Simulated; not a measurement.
# La2I2O2, PBE: a self-consistent calculation at fixed positions

Program: an electronic-structure code (development build), plane waves with its own PAW datasets. The cell is a known structure type with other elements put in, at an estimated volume. It was generated, and needn't be a real material.

## Input

Lengths are in Å, energies in eV and positions fractional. Keys for the starting density, mixing and convergence are left out.

```yaml
crystal:
  lattice:
    - [4.509268, 0.0, 0.0]
    - [0.0, 4.509268, 0.0]
    - [0.0, 0.0, 7.533799]
  atoms:
    - { symbol: La, position: [0.25, 0.25, 0.17558] }
    - { symbol: La, position: [0.75, 0.75, 0.82442] }
    - { symbol: I, position: [0.25, 0.25, 0.62991] }
    - { symbol: I, position: [0.75, 0.75, 0.37009] }
    - { symbol: O, position: [0.75, 0.25, 0.0] }
    - { symbol: O, position: [0.25, 0.75, 0.0] }
kpoints:
  mp_grid: { grid: [4, 4, 3], shift: [0.5, 0.5, 0.5] }
magnetization:
  spin_polarized: false
scf:
  occupations: { method: methfessel_paxton, width: 0.0544 }
  lower_state_search: "off"
hamiltonian:
  pseudopotentials: { kind: paw }
  xc: pbe
basis:
  ecutwfc: 420
```

## Result

- Free energy: -28671.1126 eV per cell, -4778.5188 eV per atom (its zero depends on the PAW datasets)
- Energy extrapolated to zero smearing: -28671.1126 eV per cell
- Valence electrons: 68
- k-points at the start of the run: 6
- Spin: not polarised

Electrons near each atom are the smooth valence density's integral over a sphere (radii in Å: La 1.40, I 1.40, O 0.95). The spheres may overlap, only waves up to 11 Å⁻¹ are summed, and the values aren't ionic charges.

| Atom | Electrons |
|---|---|
| La 1 | 8.07 |
| La 2 | 8.07 |
| I 3 | 15.16 |
| I 4 | 15.16 |
| O 5 | 5.56 |
| O 6 | 5.56 |

Long-wave Fourier components of the smooth valence density, as its integral over the cell times exp(-iG·r), in electrons:

| h k l | d, Å | Re | Im |
|---|---|---|---|
| 0 0 1 | 7.534 | -1.33 | 0.00 |
| 0 1 1 | 3.869 | 7.70 | 0.00 |
| 0 1 -1 | 3.869 | -7.70 | 0.00 |
| 1 0 1 | 3.869 | 7.70 | 0.00 |
| 1 0 -1 | 3.869 | -7.70 | 0.00 |
| 0 0 2 | 3.767 | 2.37 | 0.00 |
| 1 1 0 | 3.188 | -20.6 | 0.00 |
| 1 -1 0 | 3.188 | 20.6 | 0.00 |
| 1 1 1 | 2.936 | 19.2 | 0.00 |
| 1 1 -1 | 2.936 | 19.2 | 0.00 |
| 1 -1 1 | 2.936 | -19.2 | 0.00 |
| 1 -1 -1 | 2.936 | -19.2 | 0.00 |
| 0 1 2 | 2.891 | -25.6 | 0.00 |
| 0 1 -2 | 2.891 | 25.6 | 0.00 |

This state isn't known to be the ground state.
